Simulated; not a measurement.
# BeGa7P8, r2SCAN: a self-consistent calculation at fixed positions

Program: an electronic-structure code (development build), plane waves with its own PAW datasets. The cell is a crystal's, with a point defect. It was generated, and needn't be a real material.

## Input

Lengths are in Å, energies in eV and positions fractional. Keys for the starting density, mixing and convergence are left out.

```yaml
crystal:
  lattice:
    - [0.0, 5.49688105, 5.49688105]
    - [5.49688105, 0.0, 5.49688105]
    - [5.49688105, 5.49688105, 0.0]
  atoms:
    - { symbol: Be, position: [0.0, 0.0, 0.0] }
    - { symbol: Ga, position: [0.0, 0.0, 0.5] }
    - { symbol: Ga, position: [0.0, 0.5, 0.0] }
    - { symbol: Ga, position: [0.0, 0.5, 0.5] }
    - { symbol: Ga, position: [0.5, 0.0, 0.0] }
    - { symbol: Ga, position: [0.5, 0.0, 0.5] }
    - { symbol: Ga, position: [0.5, 0.5, 0.0] }
    - { symbol: Ga, position: [0.5, 0.5, 0.5] }
    - { symbol: P, position: [0.125, 0.125, 0.125], spin: 0.25 }
    - { symbol: P, position: [0.125, 0.125, 0.625], spin: 0.25 }
    - { symbol: P, position: [0.125, 0.625, 0.125], spin: 0.25 }
    - { symbol: P, position: [0.125, 0.625, 0.625] }
    - { symbol: P, position: [0.625, 0.125, 0.125], spin: 0.25 }
    - { symbol: P, position: [0.625, 0.125, 0.625] }
    - { symbol: P, position: [0.625, 0.625, 0.125] }
    - { symbol: P, position: [0.625, 0.625, 0.625] }
kpoints:
  mp_grid: { grid: [3, 3, 3], shift: [0.0, 0.0, 0.0] }
magnetization:
  spin_polarized: true
scf:
  occupations: { method: fermi_dirac }
hamiltonian:
  pseudopotentials: { kind: paw }
  xc: r2scan
basis:
  ecutwfc: 500
```

## Result

- Free energy: -32705.3515 eV per cell, -2044.0845 eV per atom (its zero depends on the PAW datasets)
- Energy extrapolated to zero smearing: -32705.2843 eV per cell
- Valence electrons: 133
- k-points at the start of the run: 4
- Spin: collinear, with every site's spin moment under 0.01 μB

Electrons near each atom are the smooth valence density's integral over a sphere (radii in Å: Be 1.31, Ga 1.40, P 1.39). The spheres may overlap, only waves up to 11 Å⁻¹ are summed, and the values aren't ionic charges.

| Atom | Electrons |
|---|---|
| Be 1 | 1.62 |
| Ga 2 | 12.24 |
| Ga 3 | 12.24 |
| Ga 4 | 12.24 |
| Ga 5 | 12.24 |
| Ga 6 | 12.24 |
| Ga 7 | 12.24 |
| Ga 8 | 12.23 |
| P 9 | 4.56 |
| P 10 | 4.56 |
| P 11 | 4.56 |
| P 12 | 4.62 |
| P 13 | 4.56 |
| P 14 | 4.62 |
| P 15 | 4.62 |
| P 16 | 4.62 |

Long-wave Fourier components of the smooth valence density, as its integral over the cell times exp(-iG·r), in electrons:

| h k l | d, Å | Re | Im |
|---|---|---|---|
| 0 0 1 | 6.347 | -10.2 | -0.04 |
| 0 1 0 | 6.347 | -10.2 | -0.04 |
| 1 0 0 | 6.347 | -10.2 | -0.04 |
| 1 1 1 | 6.347 | -10.2 | 0.04 |
| 0 1 1 | 5.497 | -10.0 | 0.00 |
| 1 0 1 | 5.497 | -10.0 | 0.00 |
| 1 1 0 | 5.497 | -10.0 | 0.00 |
| 0 1 -1 | 3.887 | -9.29 | 0.00 |
| 1 0 -1 | 3.887 | -9.29 | 0.00 |
| 1 1 2 | 3.887 | -9.29 | 0.00 |
| 1 2 1 | 3.887 | -9.29 | 0.00 |
| 1 -1 0 | 3.887 | -9.29 | 0.00 |
| 2 1 1 | 3.887 | -9.29 | 0.00 |
| 0 1 2 | 3.315 | -8.88 | 0.04 |

This state isn't known to be the ground state.
